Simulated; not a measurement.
# KCrI6Cs2, a composed functional: a self-consistent calculation at fixed positions

Program: an electronic-structure code (development build), plane waves with its own PAW datasets. The cell is a known structure type with other elements put in, then strained and with its atoms displaced. It was generated, and needn't be a real material.

## Input

Lengths are in Å, energies in eV and positions fractional. Keys for the starting density, mixing and convergence are left out.

```yaml
crystal:
  lattice:
    - [-0.043665, 5.493383, 5.417901]
    - [5.345906, 0.045019, 5.329217]
    - [5.503322, 5.562115, -0.112397]
  atoms:
    - { symbol: K, position: [0.502322, 0.489717, 0.503415] }
    - { symbol: Cr, position: [0.990955, 0.00539, 0.990179] }
    - { symbol: I, position: [0.794507, 0.206317, 0.215894] }
    - { symbol: I, position: [0.215164, 0.790139, 0.207912] }
    - { symbol: I, position: [0.213807, 0.789636, 0.78089] }
    - { symbol: I, position: [0.79323, 0.202887, 0.785611] }
    - { symbol: I, position: [0.221438, 0.204807, 0.788639] }
    - { symbol: I, position: [0.776878, 0.788601, 0.210248] }
    - { symbol: Cs, position: [0.25373, 0.24522, 0.249592] }
    - { symbol: Cs, position: [0.755498, 0.749395, 0.735525] }
kpoints:
  mp_grid: { grid: [2, 2, 2], shift: [0, 0, 0] }
magnetization:
  spin_polarized: false
scf:
  occupations: { method: fermi_dirac }
hamiltonian:
  pseudopotentials: { kind: paw }
  xc: { preset: r2scan0, exx: 0.069 }
basis:
  ecutwfc: 500
```

## Result

The hybrid ran on the mesh above. Its free energy and density were then corrected to a 3×3×3 mesh, by adding the change that an r2SCAN run showed between the two meshes.

- Free energy: -61468.4860 eV per cell, -6146.8486 eV per atom (its zero depends on the PAW datasets)
- Valence electrons: 143
- k-points at the start of the run: 8
- Spin: not polarised

Electrons near each atom are the smooth valence density's integral over a sphere (radii in Å: K 1.40, Cr 1.40, I 1.40, Cs 1.40). The spheres may overlap, only waves up to 11 Å⁻¹ are summed, and the values aren't ionic charges.

| Atom | Electrons |
|---|---|
| K 1 | 7.92 |
| Cr 2 | 14.92 |
| I 3 | 15.36 |
| I 4 | 15.32 |
| I 5 | 15.37 |
| I 6 | 15.42 |
| I 7 | 15.36 |
| I 8 | 15.35 |
| Cs 9 | 6.70 |
| Cs 10 | 6.70 |

Long-wave Fourier components of the smooth valence density, as its integral over the cell times exp(-iG·r), in electrons:

| h k l | d, Å | Re | Im |
|---|---|---|---|
| 0 0 1 | 6.435 | 25.0 | 1.09 |
| 1 0 0 | 6.329 | 24.9 | 0.40 |
| 1 1 1 | 6.260 | 23.5 | 1.06 |
| 0 1 0 | 6.192 | 28.5 | -0.43 |
| 1 0 1 | 5.504 | 38.8 | 0.92 |
| 0 1 1 | 5.443 | 38.5 | 1.18 |
| 1 1 0 | 5.427 | 38.1 | -0.39 |
| 1 0 -1 | 3.916 | 5.90 | -1.08 |
| 1 1 2 | 3.911 | 5.74 | 2.23 |
| 0 1 -1 | 3.872 | 7.48 | -1.11 |
| 2 1 1 | 3.857 | 5.25 | 0.40 |
| 1 -1 0 | 3.831 | 7.49 | 1.56 |
| 1 2 1 | 3.774 | 6.22 | 1.18 |
| 1 0 2 | 3.346 | 0.59 | 2.08 |

This state isn't known to be the ground state.
